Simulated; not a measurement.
# VN2Cl2, a composed functional: a self-consistent calculation at fixed positions

Program: an electronic-structure code (development build), plane waves with its own PAW datasets. The cell is a known structure type with other elements put in, at an estimated volume. It was generated, and needn't be a real material.

## Input

Lengths are in Å, energies in eV and positions fractional. Keys for the starting density, mixing and convergence are left out.

```yaml
crystal:
  lattice:
    - [3.978674, 4.032558, 0.0]
    - [3.978674, -4.032558, 0.0]
    - [0.0, 0.0, -3.85246]
  atoms:
    - { symbol: V, position: [0.0, 0.0, 0.0], spin: 2.0 }
    - { symbol: "N", position: [0.25, 0.75, 0.0], spin: 0.0 }
    - { symbol: "N", position: [0.75, 0.25, 0.0], spin: 0.0 }
    - { symbol: Cl, position: [0.226, 0.226, 0.5], spin: 0.0 }
    - { symbol: Cl, position: [0.774, 0.774, 0.5], spin: 0.0 }
kpoints:
  mp_grid: { grid: [3, 3, 5], shift: [0, 0, 0] }
magnetization:
  spin_polarized: true
scf:
  occupations: { method: fermi_dirac }
hamiltonian:
  pseudopotentials: { kind: paw }
  xc:
    exchange: hjs_pbesol
    correlation: pbesol
    exx: { coeff: 0.328, omega: 0.295 }
basis:
  ecutwfc: 420
```

## Result

- Free energy: -5788.3613 eV per cell, -1157.6723 eV per atom (its zero depends on the PAW datasets)
- Energy extrapolated to zero smearing: -5788.3613 eV per cell
- Valence electrons: 37
- k-points at the start of the run: 12
- Spin: collinear
- Total spin moment of the cell: about -3.0 μB

Electrons near each atom are the smooth valence density's integral over a sphere (radii in Å: V 1.40, N 1.02, Cl 1.28). The spheres may overlap, only waves up to 11 Å⁻¹ are summed, and the values aren't ionic charges. The spin moments are the program's own, from other spheres that don't overlap.

| Atom | Electrons | Spin moment, μB |
|---|---|---|
| V 1 | 11.91 | 1.66 |
| N 2 | 4.22 | -1.86 |
| N 3 | 4.22 | -1.86 |
| Cl 4 | 6.16 | -0.11 |
| Cl 5 | 6.16 | -0.11 |

Long-wave Fourier components of the smooth valence density, as its integral over the cell times exp(-iG·r), in electrons:

| h k l | d, Å | Re | Im |
|---|---|---|---|
| 0 1 0 | 5.664 | 12.7 | 0.00 |
| 1 0 0 | 5.664 | 12.7 | 0.00 |
| 1 -1 0 | 4.033 | 11.4 | 0.00 |
| 1 1 0 | 3.979 | 8.30 | 0.00 |
| 0 0 1 | 3.853 | 7.70 | 0.00 |
| 0 1 1 | 3.186 | 7.33 | 0.00 |
| 0 1 -1 | 3.186 | 7.32 | 0.00 |
| 1 0 1 | 3.186 | 7.37 | 0.00 |
| 1 0 -1 | 3.186 | 7.37 | 0.00 |
| 0 2 0 | 2.832 | -4.27 | 0.00 |
| 2 0 0 | 2.832 | -4.17 | 0.00 |
| 1 -1 1 | 2.786 | -4.43 | 0.00 |
| 1 -1 -1 | 2.786 | -4.42 | 0.00 |
| 1 1 1 | 2.768 | 19.7 | 0.00 |

This state isn't known to be the ground state.
